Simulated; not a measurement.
# NdBi2O3Cl, PBE +U: a self-consistent calculation at fixed positions

Program: an electronic-structure code (development build), plane waves with its own PAW datasets. The cell is a crystal's, with a point defect. It was generated, and needn't be a real material.

## Input

Lengths are in Å, energies in eV and positions fractional. Keys for the starting density, mixing and convergence are left out.

```yaml
crystal:
  lattice:
    - [3.918174, -0.0074, -0.024561]
    - [-0.0074, 4.005243, -0.072694]
    - [-0.056489, -0.167192, 9.012296]
  atoms:
    - { symbol: Nd, position: [0.997645, 0.013867, 0.000591], spin: 3.0 }
    - { symbol: Bi, position: [0.498758, 0.541873, 0.707636] }
    - { symbol: Bi, position: [0.478658, 0.481206, 0.291153] }
    - { symbol: O, position: [0.049604, 0.48237, 0.837854] }
    - { symbol: O, position: [0.49276, 0.013561, 0.157203] }
    - { symbol: O, position: [0.971629, 0.519774, 0.164252] }
    - { symbol: Cl, position: [0.990914, 0.980888, 0.486177] }
kpoints:
  mp_grid: { grid: [5, 5, 2], shift: [0.0, 0.0, 0.5] }
magnetization:
  spin_polarized: true
scf:
  occupations: { method: fermi_dirac, width: 0.0346 }
hamiltonian:
  pseudopotentials: { kind: paw }
  xc: pbe
  hubbard:
    sites: [{ species: Nd, l: f, u_eff: 6.43 }]
    projectors: all-electron-ortho-atomic
basis:
  ecutwfc: 420
```

## Result

- Free energy: -34909.4531 eV per cell, -4987.0647 eV per atom (its zero depends on the PAW datasets)
- Energy extrapolated to zero smearing: -34909.4521 eV per cell
- Valence electrons: 69
- k-points at the start of the run: 25
- Spin: collinear
- Total spin moment of the cell: about 3.0 μB

Electrons near each atom are the smooth valence density's integral over a sphere (radii in Å: Nd 1.40, Bi 1.40, O 0.95, Cl 1.28). The spheres may overlap, only waves up to 11 Å⁻¹ are summed, and the values aren't ionic charges. The spin moments are the program's own, from other spheres that don't overlap.

| Atom | Electrons | Spin moment, μB |
|---|---|---|
| Nd 1 | 11.41 | 2.90 |
| Bi 2 | 12.72 | 0.00 |
| Bi 3 | 12.64 | 0.00 |
| O 4 | 5.63 | -0.01 |
| O 5 | 5.66 | -0.01 |
| O 6 | 5.66 | -0.01 |
| Cl 7 | 6.17 | 0.00 |

Eigenvalues of the Hubbard occupation matrices (spin up; spin down):

- Nd 1 4f: 0.01 0.01 0.01 0.04 1.00 1.00 1.00; 0.00 0.00 0.01 0.01 0.01 0.01 0.02

Long-wave Fourier components of the smooth valence density, as its integral over the cell times exp(-iG·r), in electrons:

| h k l | d, Å | Re | Im |
|---|---|---|---|
| 0 0 1 | 9.007 | 8.21 | -5.51 |
| 0 0 2 | 4.504 | -11.1 | -4.25 |
| 0 1 0 | 4.003 | -11.2 | 0.91 |
| 1 0 0 | 3.918 | -1.62 | -1.85 |
| 0 1 -1 | 3.709 | 8.83 | 2.50 |
| 1 0 -1 | 3.610 | 10.0 | -3.54 |
| 0 1 1 | 3.609 | 3.28 | -5.97 |
| 1 0 1 | 3.576 | 11.4 | 3.00 |
| 0 1 -2 | 3.048 | 24.0 | 2.69 |
| 0 0 3 | 3.002 | 0.66 | -1.56 |
| 1 0 -2 | 2.975 | 18.9 | -3.22 |
| 0 1 2 | 2.939 | 26.7 | -4.65 |
| 1 0 2 | 2.938 | 23.0 | 6.17 |
| 1 -1 0 | 2.806 | 11.1 | 2.43 |

This state isn't known to be the ground state. An open f shell has many self-consistent states, and a run often ends in a higher one.
